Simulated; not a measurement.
# Yb3, PBE: a self-consistent calculation at fixed positions

Program: an electronic-structure code (development build), plane waves with its own PAW datasets. The cell is a crystal's, with a point defect. It was generated, and needn't be a real material.

## Input

Lengths are in Å, energies in eV and positions fractional. Keys for the starting density, mixing and convergence are left out.

```yaml
crystal:
  lattice:
    - [5.069319, 2.83053, -0.058324]
    - [-1.702471, 2.852525, 0.023913]
    - [1.617959, 2.847693, 5.353669]
  atoms:
    - { symbol: Yb, position: [0.053428, 0.347258, 0.281714], spin: 1.0 }
    - { symbol: Yb, position: [0.552882, 0.858134, 0.240875], spin: 1.0 }
    - { symbol: Yb, position: [0.988424, 0.60203, 0.744749], spin: 1.0 }
kpoints:
  mp_grid: { grid: [4, 6, 4], shift: [0.0, 0.0, 0.5] }
magnetization:
  spin_polarized: true
scf:
  occupations: { method: fermi_dirac }
hamiltonian:
  pseudopotentials: { kind: paw }
  xc: pbe
basis:
  ecutwfc: 420
```

## Result

- Free energy: -41383.3194 eV per cell, -13794.4398 eV per atom (its zero depends on the PAW datasets)
- Energy extrapolated to zero smearing: -41383.2025 eV per cell
- Valence electrons: 72
- k-points at the start of the run: 48
- Spin: collinear, with every site's spin moment under 0.01 μB

Electrons near each atom are the smooth valence density's integral over a sphere (radii in Å: Yb 1.40). The spheres may overlap, only waves up to 11 Å⁻¹ are summed, and the values aren't ionic charges.

| Atom | Electrons |
|---|---|
| Yb 1 | 22.16 |
| Yb 2 | 22.13 |
| Yb 3 | 22.13 |

Long-wave Fourier components of the smooth valence density, as its integral over the cell times exp(-iG·r), in electrons:

| h k l | d, Å | Re | Im |
|---|---|---|---|
| 0 0 1 | 5.370 | -3.64 | -20.4 |
| 1 0 0 | 5.148 | 20.5 | 1.41 |
| 1 0 1 | 5.064 | -7.09 | 22.5 |
| 0 1 1 | 3.185 | -7.52 | -11.4 |
| 0 1 0 | 3.160 | -12.5 | 9.34 |
| 1 0 -1 | 3.074 | -3.39 | -15.3 |
| 1 0 2 | 3.020 | -12.2 | 5.17 |
| 1 -1 0 | 2.918 | -22.0 | 20.0 |
| 2 0 1 | 2.901 | -24.3 | -7.50 |
| 1 1 1 | 2.847 | -23.8 | 13.7 |
| 0 0 2 | 2.685 | -44.7 | 3.21 |
| 1 -1 -1 | 2.588 | -37.0 | 0.52 |
| 2 0 0 | 2.574 | 38.2 | -16.3 |
| 1 -1 1 | 2.541 | 38.2 | -3.88 |

This state isn't known to be the ground state.
